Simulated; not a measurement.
# TlS2Co2, LDA: a self-consistent calculation at fixed positions

Program: an electronic-structure code (development build), plane waves with its own PAW datasets. The cell is a known structure type with other elements put in, at an estimated volume. It was generated, and needn't be a real material.

## Input

Lengths are in Å, energies in eV and positions fractional. Keys for the starting density, mixing and convergence are left out.

```yaml
crystal:
  lattice:
    - [0.0, 3.7587, 0.0]
    - [3.7587, 0.0, 0.0]
    - [1.87935, 1.87935, -6.592538]
  atoms:
    - { symbol: Tl, position: [0.0, 0.0, 0.0] }
    - { symbol: S, position: [0.3537, 0.3537, 0.2926] }
    - { symbol: S, position: [0.6463, 0.6463, 0.7074] }
    - { symbol: Co, position: [0.75, 0.25, 0.5] }
    - { symbol: Co, position: [0.25, 0.75, 0.5] }
kpoints:
  mp_grid: { grid: [5, 5, 3], shift: [0.0, 0.0, 0.5] }
magnetization:
  spin_polarized: true
  magnetic_field: 44.76
scf:
  occupations: { method: fermi_dirac, width: 0.0155 }
hamiltonian:
  pseudopotentials: { kind: paw }
  xc: lda
basis:
  ecutwfc: 420
```

## Result

- Free energy: -23012.4553 eV per cell, -4602.4911 eV per atom (its zero depends on the PAW datasets)
- Energy extrapolated to zero smearing: -23012.4535 eV per cell
- Valence electrons: 59
- k-points at the start of the run: 24
- Spin: collinear
- Total spin moment of the cell: about 2.0 μB

Electrons near each atom are the smooth valence density's integral over a sphere (radii in Å: Tl 1.40, S 1.32, Co 1.39). The spheres may overlap, only waves up to 11 Å⁻¹ are summed, and the values aren't ionic charges. The spin moments are the program's own, from other spheres that don't overlap.

| Atom | Electrons | Spin moment, μB |
|---|---|---|
| Tl 1 | 11.18 | 0.02 |
| S 2 | 5.36 | 0.04 |
| S 3 | 5.36 | 0.04 |
| Co 4 | 16.88 | 0.88 |
| Co 5 | 16.88 | 0.88 |

Long-wave Fourier components of the smooth valence density, as its integral over the cell times exp(-iG·r), in electrons:

| h k l | d, Å | Re | Im |
|---|---|---|---|
| 0 0 1 | 6.593 | -23.2 | 0.00 |
| 0 1 0 | 3.615 | 4.11 | 0.00 |
| 0 1 1 | 3.615 | 4.11 | 0.00 |
| 1 0 0 | 3.615 | 4.11 | 0.00 |
| 1 0 1 | 3.615 | 4.11 | 0.00 |
| 0 0 2 | 3.296 | 28.8 | 0.00 |
| 0 1 -1 | 2.857 | 10.9 | 0.00 |
| 1 0 -1 | 2.857 | 10.9 | 0.00 |
| 0 1 2 | 2.857 | 10.9 | 0.00 |
| 1 0 2 | 2.857 | 10.9 | 0.00 |
| 1 1 1 | 2.658 | -13.5 | 0.00 |
| 1 -1 0 | 2.658 | -13.5 | 0.00 |
| 1 1 0 | 2.465 | 27.0 | 0.00 |
| 1 1 2 | 2.465 | 27.0 | 0.00 |

This state isn't known to be the ground state.
